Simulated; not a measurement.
# NbS3, a composed functional: a self-consistent calculation at fixed positions

Program: an electronic-structure code (development build), plane waves with its own PAW datasets. The cell is a known structure type with other elements put in, then strained and with its atoms displaced. It was generated, and needn't be a real material.

## Input

Lengths are in Å, energies in eV and positions fractional. Keys for the starting density, mixing and convergence are left out.

```yaml
crystal:
  lattice:
    - [4.496684, 0.022873, -0.063188]
    - [0.022873, 4.36576, -0.149177]
    - [-0.063188, -0.149177, 4.496378]
  atoms:
    - { symbol: Nb, position: [0.949307, 0.971005, 0.002372], spin: 1.0 }
    - { symbol: S, position: [0.489663, 0.974874, 0.971924] }
    - { symbol: S, position: [0.024646, 0.509914, 0.004545] }
    - { symbol: S, position: [0.040246, 0.018071, 0.481301] }
kpoints:
  mp_grid: { grid: [4, 4, 4], shift: [0, 0, 0] }
magnetization:
  spin_polarized: true
scf:
  occupations: { method: fermi_dirac }
hamiltonian:
  pseudopotentials: { kind: paw }
  xc:
    exchange: pbe
    correlation: pbe
    exx: { coeff: 0.253, omega: 0.127 }
basis:
  ecutwfc: 420
```

## Result

- Free energy: -7261.2871 eV per cell, -1815.3218 eV per atom (its zero depends on the PAW datasets)
- Energy extrapolated to zero smearing: -7261.2673 eV per cell
- Valence electrons: 31
- k-points at the start of the run: 36
- Spin: collinear
- Total spin moment of the cell: about 0.6 μB

Electrons near each atom are the smooth valence density's integral over a sphere (radii in Å: Nb 1.40, S 1.32). The spheres may overlap, only waves up to 11 Å⁻¹ are summed, and the values aren't ionic charges. The spin moments are the program's own, from other spheres that don't overlap.

| Atom | Electrons | Spin moment, μB |
|---|---|---|
| Nb 1 | 12.42 | -0.03 |
| S 2 | 5.68 | 0.04 |
| S 3 | 5.72 | 0.14 |
| S 4 | 5.51 | 0.20 |

Long-wave Fourier components of the smooth valence density, as the integral over the cell of the density times exp(-iG·r), in electrons:

| h k l | d, Å | Re | Im |
|---|---|---|---|
| 1 0 0 | 4.495 | 12.8 | 1.12 |
| 0 0 1 | 4.487 | 13.5 | -0.06 |
| 0 1 0 | 4.358 | 13.1 | 2.16 |
| 0 1 -1 | 3.237 | 4.28 | 2.27 |
| 1 0 -1 | 3.221 | 4.14 | 3.48 |
| 1 1 0 | 3.143 | 3.29 | 2.53 |
| 1 0 1 | 3.133 | 4.02 | 1.34 |
| 1 -1 0 | 3.115 | 4.20 | 1.06 |
| 0 1 1 | 3.027 | 3.92 | 2.24 |
| 1 1 -1 | 2.660 | -0.86 | 4.26 |
| 1 -1 1 | 2.594 | -0.23 | 0.72 |
| 1 -1 -1 | 2.525 | 0.01 | 1.91 |
| 1 1 1 | 2.496 | -0.36 | 2.74 |
| 2 0 0 | 2.248 | 7.31 | 1.70 |

This state isn't known to be the ground state.
